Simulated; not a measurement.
# Cu2F6K2, LDA: a self-consistent calculation at fixed positions

Program: an electronic-structure code (development build), plane waves with its own PAW datasets. The cell is a known structure type with other elements put in, at an estimated volume. It was generated, and needn't be a real material.

## Input

Lengths are in Å, energies in eV and positions fractional. Keys for the starting density, mixing and convergence are left out.

```yaml
crystal:
  lattice:
    - [0.0, 4.17080914, 4.17080914]
    - [4.17080914, 0.0, 4.17080914]
    - [4.17080914, 4.17080914, 0.0]
  atoms:
    - { symbol: Cu, position: [0.0, 0.0, 0.0], spin: 1.0 }
    - { symbol: Cu, position: [0.5, 0.5, 0.5], spin: 1.0 }
    - { symbol: F, position: [0.75, 0.25, 0.25] }
    - { symbol: F, position: [0.25, 0.75, 0.75] }
    - { symbol: F, position: [0.25, 0.75, 0.25] }
    - { symbol: F, position: [0.75, 0.25, 0.75] }
    - { symbol: F, position: [0.25, 0.25, 0.75] }
    - { symbol: F, position: [0.75, 0.75, 0.25] }
    - { symbol: K, position: [0.25, 0.25, 0.25] }
    - { symbol: K, position: [0.75, 0.75, 0.75] }
kpoints:
  mp_grid: { grid: [4, 4, 4], shift: [0.0, 0.0, 0.0] }
magnetization:
  spin_polarized: true
scf:
  occupations: { method: fermi_dirac, width: 0.0625 }
hamiltonian:
  pseudopotentials: { kind: paw }
  xc: lda
basis:
  ecutwfc: 420
```

## Result

- Free energy: -20869.9945 eV per cell, -2086.9995 eV per atom (its zero depends on the PAW datasets)
- Energy extrapolated to zero smearing: -20869.9737 eV per cell
- Valence electrons: 98
- k-points at the start of the run: 8
- Spin: collinear, with every site's spin moment under 0.01 μB

Electrons near each atom are the smooth valence density's integral over a sphere (radii in Å: Cu 1.40, F 0.96, K 1.40). The spheres may overlap, only waves up to 11 Å⁻¹ are summed, and the values aren't ionic charges.

| Atom | Electrons |
|---|---|
| Cu 1 | 18.44 |
| Cu 2 | 18.44 |
| F 3 | 6.64 |
| F 4 | 6.64 |
| F 5 | 6.64 |
| F 6 | 6.64 |
| F 7 | 6.64 |
| F 8 | 6.64 |
| K 9 | 7.73 |
| K 10 | 7.73 |

Long-wave Fourier components of the smooth valence density, as the integral over the cell of the density times exp(-iG·r), in electrons:

| h k l | d, Å | Re | Im |
|---|---|---|---|
| 0 1 1 | 4.171 | 31.9 | 0.00 |
| 1 0 1 | 4.171 | 31.9 | 0.00 |
| 1 1 0 | 4.171 | 31.9 | 0.00 |
| 0 1 -1 | 2.949 | 27.6 | 0.00 |
| 1 0 -1 | 2.949 | 27.6 | 0.00 |
| 1 1 2 | 2.949 | 27.6 | 0.00 |
| 1 2 1 | 2.949 | 27.6 | 0.00 |
| 1 -1 0 | 2.949 | 27.6 | 0.00 |
| 2 1 1 | 2.949 | 27.6 | 0.00 |
| 0 0 2 | 2.408 | -10.4 | 0.00 |
| 0 2 0 | 2.408 | -10.4 | 0.00 |
| 2 0 0 | 2.408 | -10.4 | 0.00 |
| 2 2 2 | 2.408 | -10.4 | 0.00 |
| 0 2 2 | 2.085 | 54.6 | 0.00 |

This state isn't known to be the ground state.
